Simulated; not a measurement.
# Tl, r2SCAN: a self-consistent calculation at fixed positions

Program: an electronic-structure code (development build), plane waves with its own PAW datasets. The system is an isolated atom, molecule or cluster in a periodic box.

## Input

Lengths are in Å, energies in eV and positions fractional. Keys for the starting density, mixing and convergence are left out.

```yaml
crystal:
  lattice:
    - [8.205834, 0.0, 0.0]
    - [0.0, 7.644832, 0.0]
    - [0.0, 0.0, 7.599003]
  atoms:
    - { symbol: Tl, position: [0.5, 0.5, 0.5], spin: 1.0 }
kpoints:
  mp_grid: { grid: [1, 1, 1], shift: [0.0, 0.0, 0.0] }
magnetization:
  spin_polarized: true
scf:
  occupations: { method: fermi_dirac, width: 0.0114 }
hamiltonian:
  pseudopotentials: { kind: paw }
  xc: r2scan
basis:
  ecutwfc: 500
```

## Result

- Free energy: -11456.4569 eV per cell, -11456.4569 eV per atom (its zero depends on the PAW datasets)
- Energy extrapolated to zero smearing: -11456.4569 eV per cell
- Valence electrons: 13
- k-points at the start of the run: 1 (the crystal's symmetry wasn't imposed)
- Spin: collinear
- Total spin moment of the cell: about 1.0 μB

Electrons near each atom are the smooth valence density's integral over a sphere (radii in Å: Tl 1.40). The spheres may overlap, only waves up to 11 Å⁻¹ are summed, and the values aren't ionic charges. The spin moments are the program's own, from other spheres that don't overlap.

| Atom | Electrons | Spin moment, μB |
|---|---|---|
| Tl 1 | 11.15 | 0.96 |

Long-wave Fourier components of the smooth valence density, as its integral over the cell times exp(-iG·r), in electrons:

| h k l | d, Å | Re | Im |
|---|---|---|---|
| 1 0 0 | 8.206 | -11.6 | 0.00 |
| 0 1 0 | 7.645 | -11.6 | 0.00 |
| 0 0 1 | 7.599 | -11.6 | 0.00 |
| 1 1 0 | 5.593 | 10.3 | 0.00 |
| 1 -1 0 | 5.593 | 10.7 | 0.00 |
| 1 0 1 | 5.575 | 10.3 | 0.00 |
| 1 0 -1 | 5.575 | 10.6 | 0.00 |
| 0 1 1 | 5.389 | 10.4 | 0.00 |
| 0 1 -1 | 5.389 | 10.6 | 0.00 |
| 1 1 1 | 4.505 | -9.25 | 0.00 |
| 1 1 -1 | 4.505 | -9.54 | 0.00 |
| 1 -1 1 | 4.505 | -9.63 | 0.00 |
| 1 -1 -1 | 4.505 | -9.74 | 0.00 |
| 2 0 0 | 4.103 | 8.68 | 0.00 |

This state isn't known to be the ground state.
